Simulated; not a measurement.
# CrCl4, PBE: a self-consistent calculation at fixed positions

Program: an electronic-structure code (development build), plane waves with its own PAW datasets. The cell is a crystal's, with a point defect. It was generated, and needn't be a real material.

## Input

Lengths are in Å, energies in eV and positions fractional. Keys for the starting density, mixing and convergence are left out.

```yaml
crystal:
  lattice:
    - [6.680808, -0.000221, -0.000953]
    - [-0.000199, 6.010165, -0.000999]
    - [-0.000501, -0.000584, 3.511728]
  atoms:
    - { symbol: Cr, position: [0.49912, 0.50322, 0.498132] }
    - { symbol: Cl, position: [0.364018, 0.263147, 0.988828] }
    - { symbol: Cl, position: [0.649733, 0.73429, 0.980366] }
    - { symbol: Cl, position: [0.864202, 0.231693, 0.4998] }
    - { symbol: Cl, position: [0.127376, 0.776008, 0.479296] }
kpoints:
  mp_grid: { grid: [3, 3, 5], shift: [0.0, 0.0, 0.0] }
magnetization:
  spin_polarized: false
scf:
  occupations: { method: gaussian, width: 0.2667 }
  lower_state_search: "off"
hamiltonian:
  pseudopotentials: { kind: paw }
  xc: pbe
basis:
  ecutwfc: 420
```

## Result

- Free energy: -7696.3553 eV per cell, -1539.2711 eV per atom (its zero depends on the PAW datasets)
- Energy extrapolated to zero smearing: -7696.1658 eV per cell
- Valence electrons: 42
- k-points at the start of the run: 23
- Spin: not polarised

Electrons near each atom are the smooth valence density's integral over a sphere (radii in Å: Cr 1.40, Cl 1.28). The spheres may overlap, only waves up to 11 Å⁻¹ are summed, and the values aren't ionic charges.

| Atom | Electrons |
|---|---|
| Cr 1 | 12.79 |
| Cl 2 | 6.11 |
| Cl 3 | 6.10 |
| Cl 4 | 5.95 |
| Cl 5 | 5.95 |

Long-wave Fourier components of the smooth valence density, as the integral over the cell of the density times exp(-iG·r), in electrons:

| h k l | d, Å | Re | Im |
|---|---|---|---|
| 1 0 0 | 6.681 | -11.7 | 0.48 |
| 0 1 0 | 6.010 | -11.7 | 0.19 |
| 1 -1 0 | 4.468 | 13.0 | -0.48 |
| 1 1 0 | 4.468 | 12.3 | 0.11 |
| 0 0 1 | 3.512 | -10.0 | 0.16 |
| 2 0 0 | 3.340 | 7.46 | 0.19 |
| 1 0 -1 | 3.109 | 0.54 | 0.74 |
| 1 0 1 | 3.108 | -0.47 | -0.59 |
| 0 1 -1 | 3.033 | 7.36 | -0.12 |
| 0 1 1 | 3.032 | 7.88 | -0.20 |
| 0 2 0 | 3.005 | -4.13 | -0.15 |
| 2 -1 0 | 2.920 | -22.0 | -0.20 |
| 2 1 0 | 2.920 | 3.86 | -0.24 |
| 1 1 -1 | 2.762 | -18.2 | 1.14 |

This state isn't known to be the ground state. Spin polarisation was switched off, and a magnetic state may lie much lower.
